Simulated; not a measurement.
# Os3BBr6, a composed functional: a self-consistent calculation at fixed positions

Program: an electronic-structure code (development build), plane waves with its own PAW datasets. The cell is a crystal's, with a point defect. It was generated, and needn't be a real material.

## Input

Lengths are in Å, energies in eV and positions fractional. Keys for the starting density, mixing and convergence are left out.

```yaml
crystal:
  lattice:
    - [-0.016745, 4.849173, 4.838099]
    - [4.892532, -0.022632, 4.843986]
    - [4.920091, 4.882618, -0.05019]
  atoms:
    - { symbol: Os, position: [0.265342, 0.242454, 0.270747] }
    - { symbol: Os, position: [0.718308, 0.758416, 0.76598] }
    - { symbol: B, position: [0.004522, 0.989848, 0.992874] }
    - { symbol: Br, position: [0.77138, 0.250654, 0.196687] }
    - { symbol: Br, position: [0.264413, 0.70728, 0.278814] }
    - { symbol: Br, position: [0.24337, 0.76396, 0.771959] }
    - { symbol: Br, position: [0.737021, 0.247272, 0.754792] }
    - { symbol: Br, position: [0.245511, 0.233241, 0.77665] }
    - { symbol: Br, position: [0.759422, 0.750112, 0.232097] }
    - { symbol: Os, position: [0.025315, 0.43455, 0.518225] }
kpoints:
  mp_grid: { grid: [3, 3, 3], shift: [0.0, 0.5, 0.5] }
magnetization:
  spin_polarized: false
scf:
  occupations: { method: fermi_dirac }
  lower_state_search: "off"
hamiltonian:
  pseudopotentials: { kind: paw }
  xc: { exchange: r2scan, correlation: pbesol }
basis:
  ecutwfc: 500
```

## Result

- Free energy: -51169.2498 eV per cell, -5116.9250 eV per atom (its zero depends on the PAW datasets)
- Energy extrapolated to zero smearing: -51169.0882 eV per cell
- Valence electrons: 93
- k-points at the start of the run: 14
- Spin: not polarised

Electrons near each atom are the smooth valence density's integral over a sphere (radii in Å: Os 1.40, B 1.15, Br 1.40). The spheres may overlap, only waves up to 11 Å⁻¹ are summed, and the values aren't ionic charges.

| Atom | Electrons |
|---|---|
| Os 1 | 14.75 |
| Os 2 | 14.26 |
| B 3 | 2.26 |
| Br 4 | 6.05 |
| Br 5 | 6.14 |
| Br 6 | 6.06 |
| Br 7 | 6.27 |
| Br 8 | 6.26 |
| Br 9 | 6.09 |
| Os 10 | 15.29 |

Long-wave Fourier components of the smooth valence density, as its integral over the cell times exp(-iG·r), in electrons:

| h k l | d, Å | Re | Im |
|---|---|---|---|
| 0 0 1 | 5.685 | -8.36 | 1.88 |
| 0 1 0 | 5.642 | -9.10 | -5.31 |
| 1 0 0 | 5.633 | 12.1 | -2.42 |
| 1 1 1 | 5.607 | 19.7 | 1.73 |
| 0 1 1 | 4.915 | -1.06 | 7.13 |
| 1 0 1 | 4.877 | -25.1 | 6.22 |
| 1 1 0 | 4.866 | -25.4 | -4.25 |
| 1 0 -1 | 3.474 | 4.84 | 5.55 |
| 1 1 2 | 3.465 | 4.76 | -4.14 |
| 0 1 -1 | 3.465 | 23.7 | 4.28 |
| 1 -1 0 | 3.458 | 6.14 | 7.19 |
| 1 2 1 | 3.442 | 6.19 | -5.55 |
| 2 1 1 | 3.425 | 24.2 | -0.84 |
| 0 1 2 | 2.971 | -9.35 | -1.63 |

This state isn't known to be the ground state.
